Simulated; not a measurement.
# Ge2Sm2H2Yb, r2SCAN: a self-consistent calculation at fixed positions

Program: an electronic-structure code (development build), plane waves with its own PAW datasets. The cell is a stack of two films. It was generated, and needn't be a real material.

## Input

Lengths are in Å, energies in eV and positions fractional. Keys for the starting density, mixing and convergence are left out.

```yaml
crystal:
  lattice:
    - [3.970253, 0.063472, 0.011545]
    - [0.065066, 3.898438, 0.0568]
    - [0.030222, 0.14505, 10.028495]
  atoms:
    - { symbol: Ge, position: [0.858856, 0.428718, 0.156964] }
    - { symbol: Ge, position: [0.380137, 0.913298, 0.49487] }
    - { symbol: Sm, position: [0.373147, 0.941038, 0.160322] }
    - { symbol: Sm, position: [0.891526, 0.427873, 0.480513] }
    - { symbol: H, position: [0.930168, 0.244879, 0.942462] }
    - { symbol: H, position: [0.94423, 0.737295, 0.848503] }
    - { symbol: Yb, position: [0.43342, 0.239376, 0.756388] }
kpoints:
  mp_grid: { grid: [5, 5, 2], shift: [0.5, 0.0, 0.0] }
magnetization:
  spin_polarized: false
scf:
  occupations: { method: fermi_dirac }
  lower_state_search: standard
hamiltonian:
  pseudopotentials: { kind: paw }
  xc: r2scan
basis:
  ecutwfc: 500
```

## Result

- Free energy: -38949.8376 eV per cell, -5564.2625 eV per atom (its zero depends on the PAW datasets)
- Energy extrapolated to zero smearing: -38949.6224 eV per cell
- Valence electrons: 86
- k-points at the start of the run: 26
- Spin: not polarised

Electrons near each atom are the smooth valence density's integral over a sphere (radii in Å: Ge 1.40, Sm 1.40, H 0.66, Yb 1.40). The spheres may overlap, only waves up to 11 Å⁻¹ are summed, and the values aren't ionic charges.

| Atom | Electrons |
|---|---|
| Ge 1 | 13.11 |
| Ge 2 | 13.20 |
| Sm 3 | 13.76 |
| Sm 4 | 13.79 |
| H 5 | 0.53 |
| H 6 | 0.53 |
| Yb 7 | 21.92 |

Long-wave Fourier components of the smooth valence density, as its integral over the cell times exp(-iG·r), in electrons:

| h k l | d, Å | Re | Im |
|---|---|---|---|
| 0 0 1 | 10.025 | -10.5 | -2.12 |
| 0 0 2 | 5.013 | -5.85 | -15.6 |
| 1 0 0 | 3.969 | -15.9 | -6.93 |
| 0 1 0 | 3.896 | 1.07 | -18.4 |
| 1 0 1 | 3.697 | 8.91 | -14.1 |
| 1 0 -1 | 3.683 | -7.85 | 18.0 |
| 0 1 1 | 3.667 | 16.1 | -0.68 |
| 0 1 -1 | 3.596 | -16.9 | -4.89 |
| 0 0 3 | 3.342 | -41.6 | -23.8 |
| 0 1 2 | 3.120 | 0.17 | 16.8 |
| 1 0 2 | 3.119 | 15.7 | 6.55 |
| 1 0 -2 | 3.104 | 14.8 | 4.25 |
| 0 1 -2 | 3.034 | -1.16 | 17.9 |
| 1 1 0 | 2.826 | -18.6 | -18.6 |

This state isn't known to be the ground state.
